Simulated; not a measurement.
# Cr2Pb4, PBE: a self-consistent calculation at fixed positions

Program: an electronic-structure code (development build), plane waves with its own PAW datasets. The cell matches entry 4031247 of the Crystallography Open Database, at 0.985 times its volume per atom.

## Input

Lengths are in Å, energies in eV and positions fractional. Keys for the starting density, mixing and convergence are left out.

```yaml
crystal:
  lattice:
    - [0.0, 5.652235, 0.0]
    - [6.970758, -2.826117, 0.0]
    - [3.018204, 0.0, -6.44317]
  atoms:
    - { symbol: Cr, position: [0.818, 0.636, 0.631] }
    - { symbol: Cr, position: [0.182, 0.364, 0.369] }
    - { symbol: Pb, position: [0.145, 0.29, 0.895] }
    - { symbol: Pb, position: [0.855, 0.71, 0.105] }
    - { symbol: Pb, position: [0.524, 0.048, 0.743] }
    - { symbol: Pb, position: [0.476, 0.952, 0.257] }
kpoints:
  mp_grid: { grid: [4, 3, 3], shift: [0.5, 0.5, 0.5] }
magnetization:
  spin_polarized: false
scf:
  occupations: { method: fermi_dirac }
  lower_state_search: "off"
hamiltonian:
  pseudopotentials: { kind: paw }
  xc: pbe
basis:
  ecutwfc: 420
```

## Result

- Free energy: -54369.1008 eV per cell, -9061.5168 eV per atom (its zero depends on the PAW datasets)
- Energy extrapolated to zero smearing: -54368.6615 eV per cell
- Valence electrons: 84
- k-points at the start of the run: 18
- Spin: not polarised

Electrons near each atom are the smooth valence density's integral over a sphere (radii in Å: Cr 1.40, Pb 1.40). The spheres may overlap, only waves up to 11 Å⁻¹ are summed, and the values aren't ionic charges.

| Atom | Electrons |
|---|---|
| Cr 1 | 12.55 |
| Cr 2 | 12.55 |
| Pb 3 | 11.85 |
| Pb 4 | 11.85 |
| Pb 5 | 11.83 |
| Pb 6 | 11.83 |

Long-wave Fourier components of the smooth valence density, as its integral over the cell times exp(-iG·r), in electrons:

| h k l | d, Å | Re | Im |
|---|---|---|---|
| 0 0 1 | 6.443 | 0.66 | 0.00 |
| 0 1 0 | 6.312 | 0.21 | 0.00 |
| 0 1 1 | 5.942 | 12.6 | 0.00 |
| 1 0 0 | 5.159 | 1.65 | 0.00 |
| 1 -1 0 | 5.159 | 1.65 | 0.00 |
| 1 0 1 | 4.418 | -3.97 | 0.00 |
| 1 -1 -1 | 4.418 | -3.97 | 0.00 |
| 0 1 -1 | 3.779 | 0.48 | 0.00 |
| 1 0 -1 | 3.724 | 11.6 | 0.00 |
| 1 -1 1 | 3.724 | 11.6 | 0.00 |
| 0 1 2 | 3.542 | 14.5 | 0.00 |
| 1 -2 -1 | 3.523 | 2.40 | 0.00 |
| 1 1 1 | 3.523 | 2.40 | 0.00 |
| 0 2 1 | 3.476 | 8.70 | 0.00 |

This state isn't known to be the ground state.
